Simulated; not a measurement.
# S4Sc2, PBE: a self-consistent calculation at fixed positions

Program: an electronic-structure code (development build), plane waves with its own PAW datasets. The cell is a known structure type with other elements put in, then strained and with its atoms displaced. It was generated, and needn't be a real material.

## Input

Lengths are in Å, energies in eV and positions fractional. Keys for the starting density, mixing and convergence are left out.

```yaml
crystal:
  lattice:
    - [0.0232, 3.863043, 3.880317]
    - [4.006721, -0.017488, 3.921004]
    - [3.973513, 3.870522, 0.015721]
  atoms:
    - { symbol: S, position: [0.650978, 0.646126, 0.64403] }
    - { symbol: S, position: [0.085349, 0.644231, 0.635306] }
    - { symbol: S, position: [0.630819, 0.587209, 0.136781] }
    - { symbol: S, position: [0.634335, 0.146586, 0.616233] }
    - { symbol: Sc, position: [0.951511, 0.996777, 0.061056] }
    - { symbol: Sc, position: [0.24387, 0.23305, 0.260963] }
kpoints:
  mp_grid: { grid: [4, 4, 4], shift: [0.0, 0.5, 0.5] }
magnetization:
  spin_polarized: false
scf:
  occupations: { method: fermi_dirac, width: 0.0205 }
  lower_state_search: "off"
hamiltonian:
  pseudopotentials: { kind: paw }
  xc: pbe
basis:
  ecutwfc: 420
```

## Result

- Free energy: -7878.7435 eV per cell, -1313.1239 eV per atom (its zero depends on the PAW datasets)
- Energy extrapolated to zero smearing: -7878.7349 eV per cell
- Valence electrons: 46
- k-points at the start of the run: 32
- Spin: not polarised

Electrons near each atom are the smooth valence density's integral over a sphere (radii in Å: S 1.32, Sc 1.40). The spheres may overlap, only waves up to 11 Å⁻¹ are summed, and the values aren't ionic charges.

| Atom | Electrons |
|---|---|
| S 1 | 5.21 |
| S 2 | 5.19 |
| S 3 | 5.16 |
| S 4 | 5.15 |
| Sc 5 | 9.31 |
| Sc 6 | 9.27 |

Long-wave Fourier components of the smooth valence density, as its integral over the cell times exp(-iG·r), in electrons:

| h k l | d, Å | Re | Im |
|---|---|---|---|
| 0 1 0 | 4.556 | 2.96 | -2.59 |
| 1 1 1 | 4.528 | 2.78 | 0.26 |
| 0 0 1 | 4.505 | 1.32 | -5.31 |
| 1 0 0 | 4.493 | 3.64 | 1.74 |
| 0 1 1 | 3.978 | -2.37 | -2.94 |
| 1 1 0 | 3.892 | -0.34 | 1.49 |
| 1 0 1 | 3.876 | -1.27 | -0.32 |
| 1 2 1 | 2.802 | 11.8 | 3.36 |
| 1 -1 0 | 2.779 | 11.4 | -0.36 |
| 1 1 2 | 2.772 | 11.3 | -1.71 |
| 1 0 -1 | 2.763 | 10.2 | 3.30 |
| 0 1 -1 | 2.755 | 11.1 | 2.92 |
| 2 1 1 | 2.738 | 11.5 | 2.40 |
| 0 2 1 | 2.401 | 7.64 | 4.08 |

This state isn't known to be the ground state.
